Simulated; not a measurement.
# Pt4Y2, PBEsol with spin-orbit coupling: a self-consistent calculation at fixed positions

Program: an electronic-structure code (development build), plane waves with its own PAW datasets. The cell matches entry 2310882 of the Crystallography Open Database, at 0.973 times its volume per atom.

## Input

Lengths are in Å, energies in eV and positions fractional. Keys for the starting density, mixing and convergence are left out.

```yaml
crystal:
  lattice:
    - [0.0, 3.76072319, 3.76072319]
    - [3.76072319, 0.0, 3.76072319]
    - [3.76072319, 3.76072319, 0.0]
  atoms:
    - { symbol: Pt, position: [0.625, 0.625, 0.625] }
    - { symbol: Pt, position: [0.125, 0.625, 0.625] }
    - { symbol: Pt, position: [0.625, 0.625, 0.125] }
    - { symbol: Pt, position: [0.625, 0.125, 0.625] }
    - { symbol: "Y", position: [0.0, 0.0, 0.0] }
    - { symbol: "Y", position: [0.25, 0.25, 0.25] }
kpoints:
  mp_grid: { grid: [4, 4, 4], shift: [0.0, 0.0, 0.0] }
magnetization:
  noncollinear: true
  spin_orbit: true
scf:
  occupations: { method: fermi_dirac, width: 0.0138 }
hamiltonian:
  pseudopotentials: { kind: paw_fr }
  xc: pbesol
basis:
  ecutwfc: 420
```

## Result

- Free energy: -57269.2584 eV per cell, -9544.8764 eV per atom (its zero depends on the PAW datasets)
- Energy extrapolated to zero smearing: -57269.2573 eV per cell
- Valence electrons: 94
- k-points at the start of the run: 8
- Spin: spinor wavefunctions, with every site's spin moment under 0.01 μB

Electrons near each atom are the smooth valence density's integral over a sphere (radii in Å: Pt 1.40, Y 1.40). The spheres may overlap, only waves up to 11 Å⁻¹ are summed, and the values aren't ionic charges.

| Atom | Electrons |
|---|---|
| Pt 1 | 17.23 |
| Pt 2 | 17.23 |
| Pt 3 | 17.23 |
| Pt 4 | 17.23 |
| Y 5 | 8.96 |
| Y 6 | 8.96 |

Long-wave Fourier components of the smooth valence density, as its integral over the cell times exp(-iG·r), in electrons:

| h k l | d, Å | Re | Im |
|---|---|---|---|
| 0 0 1 | 4.343 | -12.4 | 12.4 |
| 0 1 0 | 4.343 | -12.4 | 12.4 |
| 1 0 0 | 4.343 | -12.4 | 12.4 |
| 1 1 1 | 4.343 | -12.4 | -12.4 |
| 1 2 1 | 2.659 | 8.86 | 0.00 |
| 2 1 1 | 2.659 | 8.86 | 0.00 |
| 0 1 -1 | 2.659 | 8.86 | 0.00 |
| 1 0 -1 | 2.659 | 8.86 | 0.00 |
| 1 1 2 | 2.659 | 8.86 | 0.00 |
| 1 -1 0 | 2.659 | 8.86 | 0.00 |
| 0 1 2 | 2.268 | 14.6 | 14.6 |
| 0 2 1 | 2.268 | 14.6 | 14.6 |
| 1 0 2 | 2.268 | 14.6 | 14.6 |
| 1 1 -1 | 2.268 | 14.6 | -14.6 |

This state isn't known to be the ground state.
